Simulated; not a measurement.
# La2Pd4Si3B, a composed functional: a self-consistent calculation at fixed positions

Program: an electronic-structure code (development build), plane waves with its own PAW datasets. The cell is a crystal's, with a point defect. It was generated, and needn't be a real material.

## Input

Lengths are in Å, energies in eV and positions fractional. Keys for the starting density, mixing and convergence are left out.

```yaml
crystal:
  lattice:
    - [-2.212957, 6.542542, 4.634612]
    - [4.296126, -0.070323, 0.035202]
    - [2.072312, 2.278841, -4.823078]
  atoms:
    - { symbol: La, position: [0.992469, 0.997394, 0.032899] }
    - { symbol: La, position: [0.486532, 0.991084, 0.479906] }
    - { symbol: Pd, position: [0.375204, 0.226877, 0.850938] }
    - { symbol: Pd, position: [0.858554, 0.255352, 0.380232] }
    - { symbol: Pd, position: [0.130087, 0.76156, 0.671108] }
    - { symbol: Pd, position: [0.624606, 0.754992, 0.075044] }
    - { symbol: Si, position: [0.175784, 0.35484, 0.432705] }
    - { symbol: Si, position: [0.678497, 0.402195, 0.961021] }
    - { symbol: Si, position: [0.279632, 0.606624, 0.074365] }
    - { symbol: B, position: [0.790108, 0.584618, 0.545836] }
kpoints:
  mp_grid: { grid: [3, 5, 4], shift: [0.5, 0.5, 0.5] }
magnetization:
  spin_polarized: false
scf:
  occupations: { method: fermi_dirac, width: 0.0227 }
  lower_state_search: "off"
hamiltonian:
  pseudopotentials: { kind: paw }
  xc: { exchange: r2scan, correlation: pbesol }
basis:
  ecutwfc: 500
```

## Result

- Free energy: -42611.5205 eV per cell, -4261.1520 eV per atom (its zero depends on the PAW datasets)
- Energy extrapolated to zero smearing: -42611.5145 eV per cell
- Valence electrons: 109
- k-points at the start of the run: 30
- Spin: not polarised

Electrons near each atom are the smooth valence density's integral over a sphere (radii in Å: La 1.40, Pd 1.40, Si 1.40, B 1.15). The spheres may overlap, only waves up to 11 Å⁻¹ are summed, and the values aren't ionic charges.

| Atom | Electrons |
|---|---|
| La 1 | 8.22 |
| La 2 | 8.18 |
| Pd 3 | 17.52 |
| Pd 4 | 17.47 |
| Pd 5 | 17.53 |
| Pd 6 | 17.67 |
| Si 7 | 3.72 |
| Si 8 | 4.11 |
| Si 9 | 3.75 |
| B 10 | 2.34 |

Long-wave Fourier components of the smooth valence density, as its integral over the cell times exp(-iG·r), in electrons:

| h k l | d, Å | Re | Im |
|---|---|---|---|
| 1 0 0 | 7.876 | -1.58 | -0.26 |
| 0 0 1 | 5.282 | 4.56 | 4.98 |
| 1 0 -1 | 4.790 | -44.6 | 2.86 |
| 1 0 1 | 4.071 | 9.86 | -1.42 |
| 0 1 0 | 3.941 | 8.64 | 0.05 |
| 2 0 0 | 3.938 | 1.95 | -0.22 |
| 1 -1 -1 | 3.896 | 4.13 | 0.03 |
| 1 -1 0 | 3.856 | -2.53 | -3.04 |
| 0 1 1 | 3.743 | -3.11 | 8.86 |
| 2 0 -1 | 3.459 | -1.33 | -7.53 |
| 2 -1 -1 | 3.285 | -0.60 | 12.5 |
| 1 1 0 | 3.267 | -0.13 | -2.33 |
| 2 -1 0 | 3.125 | -34.4 | 0.01 |
| 1 1 1 | 3.027 | -33.0 | -1.26 |

This state isn't known to be the ground state.
